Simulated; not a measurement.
# V2Cl2O2, HSE06: a self-consistent calculation at fixed positions

Program: an electronic-structure code (development build), plane waves with its own PAW datasets. The cell matches entry 2106692 of the Crystallography Open Database, at 0.999 times its volume per atom.

## Input

Lengths are in Å, energies in eV and positions fractional. Keys for the starting density, mixing and convergence are left out.

```yaml
crystal:
  lattice:
    - [3.77867, 0.0, 0.0]
    - [0.0, 3.298839, 0.0]
    - [0.0, 0.0, 7.907217]
  atoms:
    - { symbol: V, position: [0.0, 0.5, 0.1148] }
    - { symbol: V, position: [0.5, 0.0, 0.8852] }
    - { symbol: Cl, position: [0.0, 0.0, 0.3279] }
    - { symbol: Cl, position: [0.5, 0.5, 0.6721] }
    - { symbol: O, position: [0.0, 0.0, 0.9542] }
    - { symbol: O, position: [0.5, 0.5, 0.0458] }
kpoints:
  mp_grid: { grid: [3, 4, 2], shift: [0, 0, 0] }
magnetization:
  spin_polarized: false
scf:
  occupations: { method: cold, width: 0.0253 }
hamiltonian:
  pseudopotentials: { kind: paw }
  xc: hse06
basis:
  ecutwfc: 420
```

## Result

The hybrid ran on the mesh above. Its free energy and density were then corrected to a 5×6×3 mesh, by adding the change that a PBE run showed between the two meshes.

- Free energy: -9121.8467 eV per cell, -1520.3078 eV per atom (its zero depends on the PAW datasets)
- Valence electrons: 52
- k-points at the start of the run: 12
- Spin: not polarised

Electrons near each atom are the smooth valence density's integral over a sphere (radii in Å: V 1.40, Cl 1.28, O 0.95). The spheres may overlap, only waves up to 11 Å⁻¹ are summed, and the values aren't ionic charges.

| Atom | Electrons |
|---|---|
| V 1 | 12.54 |
| V 2 | 12.54 |
| Cl 3 | 6.29 |
| Cl 4 | 6.29 |
| O 5 | 5.81 |
| O 6 | 5.81 |

Long-wave Fourier components of the smooth valence density, as its integral over the cell times exp(-iG·r), in electrons:

| h k l | d, Å | Re | Im |
|---|---|---|---|
| 0 0 1 | 7.907 | 22.9 | 0.00 |
| 0 0 2 | 3.954 | 5.76 | 0.00 |
| 1 0 1 | 3.409 | 0.00 | -16.4 |
| 1 0 -1 | 3.409 | 0.00 | 16.4 |
| 0 1 1 | 3.045 | 0.00 | 7.02 |
| 0 1 -1 | 3.045 | 0.00 | -7.02 |
| 1 0 2 | 2.732 | 0.00 | -5.76 |
| 1 0 -2 | 2.732 | 0.00 | 5.76 |
| 0 0 3 | 2.636 | 2.79 | 0.00 |
| 0 1 2 | 2.533 | 0.00 | 22.7 |
| 0 1 -2 | 2.533 | 0.00 | -22.7 |
| 1 1 0 | 2.485 | -1.45 | 0.00 |
| 1 -1 0 | 2.485 | -1.45 | 0.00 |
| 1 1 1 | 2.371 | -5.21 | 0.00 |

This state isn't known to be the ground state.
